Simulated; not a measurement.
# NaRb3Be2C8, a composed functional: a self-consistent calculation at fixed positions

Program: an electronic-structure code (development build), plane waves with its own PAW datasets. The cell is a known structure type with other elements put in, then strained and with its atoms displaced. It was generated, and needn't be a real material.

## Input

Lengths are in Å, energies in eV and positions fractional. Keys for the starting density, mixing and convergence are left out.

```yaml
crystal:
  lattice:
    - [5.479289, -0.017194, 0.051936]
    - [-2.754535, 4.828215, -0.023951]
    - [0.067602, 0.003031, 7.138416]
  atoms:
    - { symbol: Na, position: [0.982404, 0.969913, 0.005128] }
    - { symbol: Rb, position: [0.022016, 0.030302, 0.492815] }
    - { symbol: Rb, position: [0.306791, 0.677539, 0.159483] }
    - { symbol: Rb, position: [0.63544, 0.29461, 0.850531] }
    - { symbol: Be, position: [0.324369, 0.678017, 0.743933] }
    - { symbol: Be, position: [0.692073, 0.351316, 0.2576] }
    - { symbol: C, position: [0.306486, 0.662956, 0.530515] }
    - { symbol: C, position: [0.616934, 0.312108, 0.458229] }
    - { symbol: C, position: [0.169419, 0.811452, 0.830787] }
    - { symbol: C, position: [0.167839, 0.385666, 0.823492] }
    - { symbol: C, position: [0.574605, 0.806018, 0.843155] }
    - { symbol: C, position: [0.808567, 0.202735, 0.179182] }
    - { symbol: C, position: [0.35721, 0.178742, 0.177804] }
    - { symbol: C, position: [0.813834, 0.592982, 0.152522] }
kpoints:
  mp_grid: { grid: [4, 4, 3], shift: [0.5, 0.0, 0.0] }
magnetization:
  spin_polarized: false
scf:
  occupations: { method: fermi_dirac }
  lower_state_search: "off"
hamiltonian:
  pseudopotentials: { kind: paw }
  xc: { exchange: { slater: 0.5, rpbe: 0.5 }, correlation: lyp }
basis:
  ecutwfc: 420
```

## Result

- Free energy: -13174.6614 eV per cell, -941.0472 eV per atom (its zero depends on the PAW datasets)
- Energy extrapolated to zero smearing: -13174.6190 eV per cell
- Valence electrons: 72
- k-points at the start of the run: 24
- Spin: not polarised

Electrons near each atom are the smooth valence density's integral over a sphere (radii in Å: Na 1.40, Rb 1.40, Be 1.31, C 1.06). The spheres may overlap, only waves up to 11 Å⁻¹ are summed, and the values aren't ionic charges.

| Atom | Electrons |
|---|---|
| Na 1 | 9.18 |
| Rb 2 | 7.53 |
| Rb 3 | 7.69 |
| Rb 4 | 7.68 |
| Be 5 | 5.52 |
| Be 6 | 5.63 |
| C 7 | 3.31 |
| C 8 | 3.36 |
| C 9 | 3.48 |
| C 10 | 3.42 |
| C 11 | 3.55 |
| C 12 | 3.56 |
| C 13 | 3.35 |
| C 14 | 3.59 |

Long-wave Fourier components of the smooth valence density, as its integral over the cell times exp(-iG·r), in electrons:

| h k l | d, Å | Re | Im |
|---|---|---|---|
| 0 0 1 | 7.138 | 12.9 | -1.20 |
| 0 1 0 | 4.819 | 4.66 | -0.57 |
| 1 -1 0 | 4.776 | 0.17 | -1.84 |
| 1 0 0 | 4.750 | 3.76 | -2.65 |
| 1 -1 1 | 3.999 | -1.62 | -1.41 |
| 0 1 1 | 3.996 | 0.85 | 3.21 |
| 0 1 -1 | 3.993 | 2.79 | 2.23 |
| 1 0 1 | 3.986 | 3.19 | 0.64 |
| 1 -1 -1 | 3.940 | 2.03 | -1.16 |
| 1 0 -1 | 3.924 | 0.73 | 3.62 |
| 0 0 2 | 3.569 | 2.97 | 0.72 |
| 1 -1 2 | 2.881 | 14.6 | -0.71 |
| 1 0 2 | 2.877 | 6.59 | -1.08 |
| 0 1 2 | 2.869 | 14.4 | 2.15 |

This state isn't known to be the ground state.
